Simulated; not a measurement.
# Li2GePd, r2SCAN: a self-consistent calculation at fixed positions

Program: an electronic-structure code (development build), plane waves with its own PAW datasets. The cell is a known structure type with other elements put in, then strained and with its atoms displaced. It was generated, and needn't be a real material.

## Input

Lengths are in Å, energies in eV and positions fractional. Keys for the starting density, mixing and convergence are left out.

```yaml
crystal:
  lattice:
    - [0.000782, 2.990746, 3.064295]
    - [3.030725, -0.00183, 3.066907]
    - [3.017529, 2.980161, 0.011366]
  atoms:
    - { symbol: Li, position: [0.151055, 0.230076, 0.258698] }
    - { symbol: Li, position: [0.463755, 0.478702, 0.53609] }
    - { symbol: Ge, position: [0.986375, 0.042126, 0.97626] }
    - { symbol: Pd, position: [0.725373, 0.732552, 0.83426] }
kpoints:
  mp_grid: { grid: [5, 5, 5], shift: [0.5, 0.0, 0.0] }
magnetization:
  spin_polarized: false
scf:
  occupations: { method: fermi_dirac, width: 0.047 }
  lower_state_search: "off"
hamiltonian:
  pseudopotentials: { kind: paw }
  xc: r2scan
basis:
  ecutwfc: 500
```

## Result

- Free energy: -11700.5153 eV per cell, -2925.1288 eV per atom (its zero depends on the PAW datasets)
- Energy extrapolated to zero smearing: -11700.5097 eV per cell
- Valence electrons: 38
- k-points at the start of the run: 63
- Spin: not polarised

Electrons near each atom are the smooth valence density's integral over a sphere (radii in Å: Li 1.40, Ge 1.40, Pd 1.40). The spheres may overlap, only waves up to 11 Å⁻¹ are summed, and the values aren't ionic charges.

| Atom | Electrons |
|---|---|
| Li 1 | 3.13 |
| Li 2 | 3.01 |
| Ge 3 | 13.10 |
| Pd 4 | 17.47 |

Long-wave Fourier components of the smooth valence density, as the integral over the cell of the density times exp(-iG·r), in electrons:

| h k l | d, Å | Re | Im |
|---|---|---|---|
| 0 1 0 | 3.497 | 6.93 | 7.89 |
| 1 1 1 | 3.494 | 3.70 | -11.6 |
| 1 0 0 | 3.494 | 7.68 | 11.6 |
| 0 0 1 | 3.477 | 14.8 | 11.2 |
| 1 1 0 | 3.060 | -1.42 | -5.49 |
| 0 1 1 | 3.024 | -1.07 | 3.36 |
| 1 0 1 | 2.986 | -1.11 | 5.51 |
| 1 2 1 | 2.156 | 17.9 | -1.97 |
| 1 0 -1 | 2.146 | 16.6 | 6.27 |
| 2 1 1 | 2.140 | 17.5 | 1.54 |
| 0 1 -1 | 2.134 | 16.4 | 2.53 |
| 1 -1 0 | 2.129 | 18.1 | 3.85 |
| 1 1 2 | 2.120 | 15.9 | -4.05 |
| 2 2 1 | 1.842 | 6.74 | 4.17 |

This state isn't known to be the ground state.
